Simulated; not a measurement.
# Li4P4, a composed functional: a self-consistent calculation at fixed positions

Program: an electronic-structure code (development build), plane waves with its own PAW datasets. The cell is disordered. It was generated, and needn't be a real material.

## Input

Lengths are in Å, energies in eV and positions fractional. Keys for the starting density, mixing and convergence are left out.

```yaml
crystal:
  lattice:
    - [5.100319, 0.399414, -1.328176]
    - [-1.614912, 5.316981, 0.750704]
    - [1.736619, 1.882711, 4.025905]
  atoms:
    - { symbol: Li, position: [0.258598, 0.81045, 0.276988] }
    - { symbol: Li, position: [0.911047, 0.36439, 0.320113] }
    - { symbol: Li, position: [0.926351, 0.846779, 0.90277] }
    - { symbol: Li, position: [0.694186, 0.243199, 0.915913] }
    - { symbol: P, position: [0.652803, 0.63949, 0.471727] }
    - { symbol: P, position: [0.194077, 0.344025, 0.694984] }
    - { symbol: P, position: [0.414322, 0.468098, 0.136546] }
    - { symbol: P, position: [0.518681, 0.906392, 0.71149] }
kpoints:
  mp_grid: { grid: [4, 4, 4], shift: [0.5, 0.0, 0.5] }
magnetization:
  spin_polarized: false
scf:
  occupations: { method: fermi_dirac, width: 0.0629 }
  lower_state_search: "off"
hamiltonian:
  pseudopotentials: { kind: paw }
  xc: { exchange: { rpw86: 0.67, b88: 0.33 }, correlation: pbesol }
basis:
  ecutwfc: 420
```

## Result

- Free energy: -3897.2821 eV per cell, -487.1603 eV per atom (its zero depends on the PAW datasets)
- Energy extrapolated to zero smearing: -3897.2672 eV per cell
- Valence electrons: 32
- k-points at the start of the run: 32
- Spin: not polarised

Electrons near each atom are the smooth valence density's integral over a sphere (radii in Å: Li 1.40, P 1.39). The spheres may overlap, only waves up to 11 Å⁻¹ are summed, and the values aren't ionic charges.

| Atom | Electrons |
|---|---|
| Li 1 | 2.82 |
| Li 2 | 2.89 |
| Li 3 | 2.83 |
| Li 4 | 2.95 |
| P 5 | 4.62 |
| P 6 | 4.53 |
| P 7 | 4.56 |
| P 8 | 4.56 |

Long-wave Fourier components of the smooth valence density, as its integral over the cell times exp(-iG·r), in electrons:

| h k l | d, Å | Re | Im |
|---|---|---|---|
| 1 0 0 | 4.910 | -4.00 | 0.37 |
| 0 1 0 | 4.883 | -3.78 | 0.92 |
| 0 1 1 | 4.255 | 2.94 | 2.52 |
| 1 -1 0 | 4.244 | 0.90 | 3.42 |
| 0 0 1 | 4.219 | -0.41 | 1.33 |
| 1 0 1 | 3.790 | -0.73 | -0.36 |
| 1 1 1 | 3.219 | 1.52 | 1.02 |
| 1 -1 -1 | 3.213 | 1.94 | -2.81 |
| 1 1 0 | 2.997 | 0.78 | -1.02 |
| 1 0 -1 | 2.820 | 1.61 | 1.13 |
| 1 -1 1 | 2.811 | -0.60 | -0.02 |
| 0 2 1 | 2.691 | -0.96 | 0.78 |
| 0 1 -1 | 2.663 | 0.45 | -3.63 |
| 1 -2 -1 | 2.566 | 0.81 | -2.33 |

This state isn't known to be the ground state.
